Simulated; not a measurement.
# Na2O2Co, r2SCAN: a self-consistent calculation at fixed positions

Program: an electronic-structure code (development build), plane waves with its own PAW datasets. The cell is a known structure type with other elements put in, at an estimated volume. It was generated, and needn't be a real material.

## Input

Lengths are in Å, energies in eV and positions fractional. Keys for the starting density, mixing and convergence are left out.

```yaml
crystal:
  lattice:
    - [0.0, 3.152379, 0.0]
    - [3.152379, 0.0, 0.0]
    - [1.576189, 1.576189, -6.142197]
  atoms:
    - { symbol: Na, position: [0.325, 0.325, 0.35] }
    - { symbol: Na, position: [0.675, 0.675, 0.65] }
    - { symbol: O, position: [0.148, 0.148, 0.704] }
    - { symbol: O, position: [0.852, 0.852, 0.296] }
    - { symbol: Co, position: [0.0, 0.0, 0.0] }
kpoints:
  mp_grid: { grid: [6, 6, 3], shift: [0.5, 0.5, 0.5] }
magnetization:
  spin_polarized: false
scf:
  occupations: { method: gaussian, width: 0.1397 }
  lower_state_search: "off"
hamiltonian:
  pseudopotentials: { kind: paw }
  xc: r2scan
basis:
  ecutwfc: 500
```

## Result

- Free energy: -9245.3542 eV per cell, -1849.0708 eV per atom (its zero depends on the PAW datasets)
- Energy extrapolated to zero smearing: -9245.3140 eV per cell
- Valence electrons: 47
- k-points at the start of the run: 33
- Spin: not polarised

Electrons near each atom are the smooth valence density's integral over a sphere (radii in Å: Na 1.40, O 0.95, Co 1.39). The spheres may overlap, only waves up to 11 Å⁻¹ are summed, and the values aren't ionic charges.

| Atom | Electrons |
|---|---|
| Na 1 | 8.74 |
| Na 2 | 8.74 |
| O 3 | 5.67 |
| O 4 | 5.67 |
| Co 5 | 16.94 |

Long-wave Fourier components of the smooth valence density, as its integral over the cell times exp(-iG·r), in electrons:

| h k l | d, Å | Re | Im |
|---|---|---|---|
| 0 0 1 | 6.142 | 2.71 | 0.00 |
| 0 0 2 | 3.071 | 0.73 | 0.00 |
| 0 1 0 | 3.053 | 11.9 | 0.00 |
| 0 1 1 | 3.053 | 11.9 | 0.00 |
| 1 0 0 | 3.053 | 11.9 | 0.00 |
| 1 0 1 | 3.053 | 11.9 | 0.00 |
| 0 1 2 | 2.498 | 16.1 | 0.00 |
| 0 1 -1 | 2.498 | 16.1 | 0.00 |
| 1 0 2 | 2.498 | 16.1 | 0.00 |
| 1 0 -1 | 2.498 | 16.1 | 0.00 |
| 1 1 1 | 2.229 | 28.8 | 0.00 |
| 1 -1 0 | 2.229 | 28.8 | 0.00 |
| 1 1 0 | 2.095 | 1.56 | 0.00 |
| 1 1 2 | 2.095 | 1.56 | 0.00 |

This state isn't known to be the ground state.
